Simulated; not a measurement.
# S2Nd2, a composed functional: a self-consistent calculation at fixed positions

Program: an electronic-structure code (development build), plane waves with its own PAW datasets. The cell is strained, with displaced atoms. It was generated, and needn't be a real material.

## Input

Lengths are in Å, energies in eV and positions fractional. Keys for the starting density, mixing and convergence are left out.

```yaml
crystal:
  lattice:
    - [-2.795312, 5.515724, 2.757434]
    - [2.731374, -0.021252, 2.735999]
    - [2.729447, 2.734592, -0.019325]
  atoms:
    - { symbol: S, position: [0.267784, 0.732438, 0.529597] }
    - { symbol: S, position: [0.732883, 0.148955, 0.58197] }
    - { symbol: Nd, position: [0.004799, 0.102559, 0.966053] }
    - { symbol: Nd, position: [0.519851, 0.454458, 0.043426] }
kpoints:
  mp_grid: { grid: [3, 5, 6], shift: [0.5, 0.5, 0.0] }
magnetization:
  spin_polarized: false
scf:
  occupations: { method: fermi_dirac }
  lower_state_search: "off"
hamiltonian:
  pseudopotentials: { kind: paw }
  xc: { exchange: rpbe, correlation: lda }
basis:
  ecutwfc: 420
```

## Result

- Free energy: -16667.1005 eV per cell, -4166.7751 eV per atom (its zero depends on the PAW datasets)
- Energy extrapolated to zero smearing: -16666.6331 eV per cell
- Valence electrons: 40
- k-points at the start of the run: 46
- Spin: not polarised

Electrons near each atom are the smooth valence density's integral over a sphere (radii in Å: S 1.32, Nd 1.40). The spheres may overlap, only waves up to 11 Å⁻¹ are summed, and the values aren't ionic charges.

| Atom | Electrons |
|---|---|
| S 1 | 5.67 |
| S 2 | 5.77 |
| Nd 3 | 11.79 |
| Nd 4 | 11.83 |

Long-wave Fourier components of the smooth valence density, as its integral over the cell times exp(-iG·r), in electrons:

| h k l | d, Å | Re | Im |
|---|---|---|---|
| 1 0 0 | 6.393 | -1.05 | 1.10 |
| 0 1 0 | 3.314 | 0.35 | -6.02 |
| 1 0 1 | 3.313 | 0.12 | 4.40 |
| 0 1 1 | 3.291 | -1.31 | -3.23 |
| 2 0 0 | 3.196 | 8.13 | -2.19 |
| 1 -1 0 | 3.180 | 6.78 | 3.47 |
| 0 0 1 | 3.177 | 8.23 | 1.65 |
| 1 1 1 | 3.147 | 7.48 | -4.05 |
| 2 0 1 | 2.751 | 15.3 | -3.66 |
| 1 1 0 | 2.751 | 14.4 | -1.12 |
| 1 -1 -1 | 2.746 | 15.9 | 1.37 |
| 2 -1 0 | 2.534 | -0.27 | 5.60 |
| 1 0 -1 | 2.532 | 0.89 | -1.66 |
| 2 1 1 | 2.511 | 0.71 | -1.20 |

This state isn't known to be the ground state.
